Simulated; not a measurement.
# Ag2Be4, r2SCAN: a self-consistent calculation at fixed positions

Program: an electronic-structure code (development build), plane waves with its own PAW datasets. The cell is strained, with displaced atoms. It was generated, and needn't be a real material.

## Input

Lengths are in Å, energies in eV and positions fractional. Keys for the starting density, mixing and convergence are left out.

```yaml
crystal:
  lattice:
    - [-0.000244, 3.1836, 3.184512]
    - [3.186941, -0.00185, 3.186117]
    - [3.186426, 3.184691, -0.001335]
  atoms:
    - { symbol: Ag, position: [0.008865, 0.006363, 0.984726] }
    - { symbol: Ag, position: [0.246085, 0.274751, 0.2153] }
    - { symbol: Be, position: [0.624764, 0.622719, 0.619478] }
    - { symbol: Be, position: [0.123094, 0.629087, 0.623665] }
    - { symbol: Be, position: [0.63278, 0.614045, 0.126242] }
    - { symbol: Be, position: [0.610966, 0.149598, 0.614832] }
kpoints:
  mp_grid: { grid: [5, 5, 5], shift: [0.0, 0.0, 0.0] }
magnetization:
  spin_polarized: false
scf:
  occupations: { method: fermi_dirac, width: 0.0421 }
  lower_state_search: "off"
hamiltonian:
  pseudopotentials: { kind: paw }
  xc: r2scan
basis:
  ecutwfc: 500
```

## Result

- Free energy: -15580.8842 eV per cell, -2596.8140 eV per atom (its zero depends on the PAW datasets)
- Energy extrapolated to zero smearing: -15580.8772 eV per cell
- Valence electrons: 46
- k-points at the start of the run: 63
- Spin: not polarised

Electrons near each atom are the smooth valence density's integral over a sphere (radii in Å: Ag 1.40, Be 1.31). The spheres may overlap, only waves up to 11 Å⁻¹ are summed, and the values aren't ionic charges.

| Atom | Electrons |
|---|---|
| Ag 1 | 18.35 |
| Ag 2 | 18.37 |
| Be 3 | 2.13 |
| Be 4 | 2.14 |
| Be 5 | 2.14 |
| Be 6 | 2.13 |

Long-wave Fourier components of the smooth valence density, as its integral over the cell times exp(-iG·r), in electrons:

| h k l | d, Å | Re | Im |
|---|---|---|---|
| 0 1 0 | 3.680 | 10.6 | -13.6 |
| 0 0 1 | 3.680 | 16.0 | -11.4 |
| 1 0 0 | 3.678 | 13.3 | -13.8 |
| 1 1 1 | 3.678 | 11.7 | 13.0 |
| 0 1 1 | 3.187 | 0.07 | -0.09 |
| 1 1 0 | 3.186 | 0.15 | 0.46 |
| 1 0 1 | 3.185 | 0.56 | -2.62 |
| 0 1 -1 | 2.253 | 18.7 | -4.82 |
| 1 2 1 | 2.253 | 19.4 | -1.01 |
| 1 -1 0 | 2.253 | 19.3 | 1.50 |
| 1 0 -1 | 2.253 | 19.1 | -3.32 |
| 1 1 2 | 2.252 | 18.9 | 3.83 |
| 2 1 1 | 2.252 | 19.3 | 0.54 |
| 0 2 1 | 1.922 | 8.55 | 7.90 |

This state isn't known to be the ground state.
